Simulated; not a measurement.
# TiLaO2, r2SCAN: a self-consistent calculation at fixed positions

Program: an electronic-structure code (development build), plane waves with its own PAW datasets. The cell is a known structure type with other elements put in, at an estimated volume. It was generated, and needn't be a real material.

## Input

Lengths are in Å, energies in eV and positions fractional. Keys for the starting density, mixing and convergence are left out.

```yaml
crystal:
  lattice:
    - [3.86423768, 0.0, 0.0]
    - [-1.93211884, 3.34653077, 0.0]
    - [0.0, -2.23101651, 5.75095431]
  atoms:
    - { symbol: Ti, position: [0.0, 0.0, 0.0] }
    - { symbol: La, position: [0.5, 0.0, 0.5] }
    - { symbol: O, position: [0.108, 0.216, 0.324] }
    - { symbol: O, position: [0.892, 0.784, 0.676] }
kpoints:
  mp_grid: { grid: [6, 6, 3], shift: [0.0, 0.0, 0.0] }
magnetization:
  spin_polarized: false
scf:
  occupations: { method: cold, width: 0.0843 }
  lower_state_search: "off"
hamiltonian:
  pseudopotentials: { kind: paw }
  xc: r2scan
basis:
  ecutwfc: 500
```

## Result

- Free energy: -9912.1142 eV per cell, -2478.0285 eV per atom (its zero depends on the PAW datasets)
- Energy extrapolated to zero smearing: -9912.1156 eV per cell
- Valence electrons: 35
- k-points at the start of the run: 34
- Spin: not polarised

Electrons near each atom are the smooth valence density's integral over a sphere (radii in Å: Ti 1.40, La 1.40, O 0.95). The spheres may overlap, only waves up to 11 Å⁻¹ are summed, and the values aren't ionic charges.

| Atom | Electrons |
|---|---|
| Ti 1 | 11.22 |
| La 2 | 8.23 |
| O 3 | 5.78 |
| O 4 | 5.78 |

Long-wave Fourier components of the smooth valence density, as its integral over the cell times exp(-iG·r), in electrons:

| h k l | d, Å | Re | Im |
|---|---|---|---|
| 0 0 1 | 5.751 | -2.79 | 0.00 |
| 1 0 0 | 3.285 | 10.4 | 0.00 |
| 1 -1 0 | 3.285 | 10.4 | 0.00 |
| 0 1 -1 | 3.285 | 10.4 | 0.00 |
| 1 0 -1 | 3.120 | 13.6 | 0.00 |
| 0 1 0 | 3.120 | 13.6 | 0.00 |
| 1 -1 1 | 3.120 | 13.6 | 0.00 |
| 0 0 2 | 2.876 | 5.58 | 0.00 |
| 0 1 -2 | 2.644 | 2.01 | 0.00 |
| 1 0 1 | 2.644 | 2.03 | 0.00 |
| 1 -1 -1 | 2.644 | 2.03 | 0.00 |
| 1 0 -2 | 2.402 | -4.06 | 0.00 |
| 1 -1 2 | 2.402 | -4.06 | 0.00 |
| 0 1 1 | 2.402 | -4.07 | 0.00 |

This state isn't known to be the ground state.
